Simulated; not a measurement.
# Tl2Sm4, PBE: a self-consistent calculation at fixed positions

Program: an electronic-structure code (development build), plane waves with its own PAW datasets. The cell is strained, with displaced atoms. It was generated, and needn't be a real material.

## Input

Lengths are in Å, energies in eV and positions fractional. Keys for the starting density, mixing and convergence are left out.

```yaml
crystal:
  lattice:
    - [5.302358, -0.032225, 0.01393]
    - [-2.679087, 4.763719, -0.02278]
    - [0.01734, -0.022732, 6.707426]
  atoms:
    - { symbol: Tl, position: [0.359575, 0.693297, 0.239861] }
    - { symbol: Tl, position: [0.637861, 0.335284, 0.772836] }
    - { symbol: Sm, position: [0.359202, 0.688165, 0.757455] }
    - { symbol: Sm, position: [0.630191, 0.272511, 0.265476] }
    - { symbol: Sm, position: [0.029402, 0.043092, 0.02419] }
    - { symbol: Sm, position: [0.99788, 0.001147, 0.475588] }
kpoints:
  mp_grid: { grid: [4, 4, 3], shift: [0.0, 0.5, 0.0] }
magnetization:
  spin_polarized: false
scf:
  occupations: { method: fermi_dirac }
  lower_state_search: "off"
hamiltonian:
  pseudopotentials: { kind: paw }
  xc: pbe
basis:
  ecutwfc: 420
```

## Result

- Free energy: -55849.8058 eV per cell, -9308.3010 eV per atom (its zero depends on the PAW datasets)
- Energy extrapolated to zero smearing: -55848.3726 eV per cell
- Valence electrons: 90
- k-points at the start of the run: 24
- Spin: not polarised

Electrons near each atom are the smooth valence density's integral over a sphere (radii in Å: Tl 1.40, Sm 1.40). The spheres may overlap, only waves up to 11 Å⁻¹ are summed, and the values aren't ionic charges.

| Atom | Electrons |
|---|---|
| Tl 1 | 11.52 |
| Tl 2 | 11.46 |
| Sm 3 | 13.76 |
| Sm 4 | 13.86 |
| Sm 5 | 13.81 |
| Sm 6 | 13.80 |

Long-wave Fourier components of the smooth valence density, as its integral over the cell times exp(-iG·r), in electrons:

| h k l | d, Å | Re | Im |
|---|---|---|---|
| 0 0 1 | 6.707 | 1.66 | -4.29 |
| 0 1 0 | 4.747 | 8.98 | -3.39 |
| 1 -1 0 | 4.653 | 2.56 | 1.68 |
| 1 0 0 | 4.606 | -4.69 | -2.66 |
| 0 1 -1 | 3.887 | 3.99 | 5.40 |
| 0 1 1 | 3.863 | -6.51 | -9.01 |
| 1 -1 1 | 3.837 | -2.02 | 1.12 |
| 1 -1 -1 | 3.809 | 1.41 | 1.31 |
| 1 0 1 | 3.799 | 1.36 | -5.43 |
| 1 0 -1 | 3.795 | -3.23 | 0.09 |
| 0 0 2 | 3.354 | -15.9 | 3.97 |
| 0 1 -2 | 2.748 | 21.5 | -1.30 |
| 1 -2 0 | 2.732 | 41.9 | 2.15 |
| 1 -1 2 | 2.731 | 31.4 | -1.23 |

This state isn't known to be the ground state.
